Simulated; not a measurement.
# CrO2Au, a composed functional: a self-consistent calculation at fixed positions

Program: an electronic-structure code (development build), plane waves with its own PAW datasets. The cell is a known structure type with other elements put in, then strained and with its atoms displaced. It was generated, and needn't be a real material.

## Input

Lengths are in Å, energies in eV and positions fractional. Keys for the starting density, mixing and convergence are left out.

```yaml
crystal:
  lattice:
    - [2.96358, -0.021483, -0.01933]
    - [-1.500395, 2.537794, 0.009521]
    - [-0.027551, -1.685042, 5.890782]
  atoms:
    - { symbol: Cr, position: [0.424862, 0.968641, 0.505152], spin: 3.0 }
    - { symbol: O, position: [0.10795, 0.189055, 0.32319], spin: 0.0 }
    - { symbol: O, position: [0.878891, 0.724529, 0.635215], spin: 0.0 }
    - { symbol: Au, position: [0.022667, 0.012901, 0.993912], spin: 0.0 }
kpoints:
  mp_grid: { grid: [7, 7, 3], shift: [0, 0, 0] }
magnetization:
  spin_polarized: true
scf:
  occupations: { method: fermi_dirac }
hamiltonian:
  pseudopotentials: { kind: paw }
  xc: { exchange: pbesol, correlation: pbesol, exx: { coeff: 0.346 } }
basis:
  ecutwfc: 420
```

## Result

- Free energy: -17548.1352 eV per cell, -4387.0338 eV per atom (its zero depends on the PAW datasets)
- Energy extrapolated to zero smearing: -17548.1352 eV per cell
- Valence electrons: 45
- k-points at the start of the run: 74
- Spin: collinear
- Total spin moment of the cell: about 3.0 μB

Electrons near each atom are the smooth valence density's integral over a sphere (radii in Å: Cr 1.40, O 0.95, Au 1.40). The spheres may overlap, only waves up to 11 Å⁻¹ are summed, and the values aren't ionic charges. The spin moments are the program's own, from other spheres that don't overlap.

| Atom | Electrons | Spin moment, μB |
|---|---|---|
| Cr 1 | 14.96 | 2.15 |
| O 2 | 5.87 | 0.01 |
| O 3 | 5.98 | 0.03 |
| Au 4 | 18.09 | 0.01 |

Long-wave Fourier components of the smooth valence density, as its integral over the cell times exp(-iG·r), in electrons:

| h k l | d, Å | Re | Im |
|---|---|---|---|
| 0 0 1 | 5.890 | -1.86 | 0.18 |
| 0 0 2 | 2.945 | 17.6 | -0.52 |
| 1 -1 0 | 2.550 | 7.62 | -4.23 |
| 1 0 0 | 2.510 | 8.21 | -4.84 |
| 0 1 -1 | 2.502 | 7.55 | -2.18 |
| 1 -1 1 | 2.462 | 18.4 | 1.62 |
| 1 0 -1 | 2.449 | 17.3 | 2.06 |
| 0 1 0 | 2.429 | 17.9 | 1.06 |
| 1 -1 -1 | 2.234 | 9.04 | 3.83 |
| 0 1 -2 | 2.194 | 8.54 | 0.53 |
| 1 0 1 | 2.191 | 8.20 | 1.16 |
| 1 0 -2 | 2.074 | -4.13 | -3.89 |
| 1 -1 2 | 2.069 | -4.97 | -1.48 |
| 0 1 1 | 2.055 | -4.46 | -3.63 |

This state isn't known to be the ground state.
